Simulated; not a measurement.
# Li3SmBi2, RPBE +U: a self-consistent calculation at fixed positions

Program: an electronic-structure code (development build), plane waves with its own PAW datasets. The cell is strained, with displaced atoms. It was generated, and needn't be a real material.

## Input

Lengths are in Å, energies in eV and positions fractional. Keys for the starting density, mixing and convergence are left out.

```yaml
crystal:
  lattice:
    - [2.230716, 4.065401, -0.061224]
    - [-2.38427, 4.154055, 0.036339]
    - [-0.154813, -0.022798, 7.229567]
  atoms:
    - { symbol: Li, position: [0.314246, 0.348193, 0.637299] }
    - { symbol: Li, position: [0.681756, 0.659421, 0.345339] }
    - { symbol: Li, position: [0.044889, 0.959592, 0.465426] }
    - { symbol: Sm, position: [0.992134, 0.006828, 0.988407] }
    - { symbol: Bi, position: [0.31731, 0.339687, 0.258736] }
    - { symbol: Bi, position: [0.685363, 0.676063, 0.737569] }
kpoints:
  mp_grid: { grid: [5, 5, 3], shift: [0.5, 0.0, 0.5] }
magnetization:
  spin_polarized: true
  magnetic_field: 59.68
scf:
  occupations: { method: fermi_dirac }
hamiltonian:
  pseudopotentials: { kind: paw }
  xc: rpbe
  hubbard:
    projectors: all-electron-ortho-atomic
    sites: [{ species: Sm, l: f, u_eff: 7.08 }]
basis:
  ecutwfc: 420
```

## Result

- Free energy: -33698.4999 eV per cell, -5616.4167 eV per atom (its zero depends on the PAW datasets)
- Energy extrapolated to zero smearing: -33698.4579 eV per cell
- Valence electrons: 55
- k-points at the start of the run: 38
- Spin: collinear
- Total spin moment of the cell: about 5.9 μB

Electrons near each atom are the smooth valence density's integral over a sphere (radii in Å: Li 1.40, Sm 1.40, Bi 1.40). The spheres may overlap, only waves up to 11 Å⁻¹ are summed, and the values aren't ionic charges. The spin moments are the program's own, from other spheres that don't overlap.

| Atom | Electrons | Spin moment, μB |
|---|---|---|
| Li 1 | 2.84 | -0.01 |
| Li 2 | 2.83 | -0.01 |
| Li 3 | 2.58 | 0.00 |
| Sm 4 | 13.84 | 5.89 |
| Bi 5 | 13.03 | -0.02 |
| Bi 6 | 13.02 | -0.02 |

Eigenvalues of the Hubbard occupation matrices (spin up; spin down):

- Sm 4 4f: 0.00 0.98 0.98 0.98 0.99 0.99 0.99; 0.00 0.00 0.00 0.00 0.00 0.00 0.00

Long-wave Fourier components of the smooth valence density, as its integral over the cell times exp(-iG·r), in electrons:

| h k l | d, Å | Re | Im |
|---|---|---|---|
| 0 0 1 | 7.224 | 6.44 | 0.26 |
| 1 1 0 | 4.107 | -1.50 | 0.78 |
| 0 1 0 | 4.087 | 0.55 | 0.63 |
| 1 0 0 | 3.956 | 3.05 | -0.01 |
| 0 0 2 | 3.612 | -7.86 | 1.80 |
| 0 1 1 | 3.610 | -3.26 | 0.11 |
| 1 1 -1 | 3.582 | -1.96 | 0.54 |
| 1 1 1 | 3.559 | 22.5 | -0.36 |
| 1 0 -1 | 3.530 | 23.9 | 0.47 |
| 0 1 -1 | 3.506 | 23.4 | -2.16 |
| 1 0 1 | 3.413 | -4.28 | 1.54 |
| 0 1 2 | 2.754 | 15.7 | 1.53 |
| 1 0 -2 | 2.723 | 16.7 | -2.38 |
| 1 1 -2 | 2.723 | 16.9 | -2.39 |

This state isn't known to be the ground state. An open f shell has many self-consistent states, and a run often ends in a higher one.
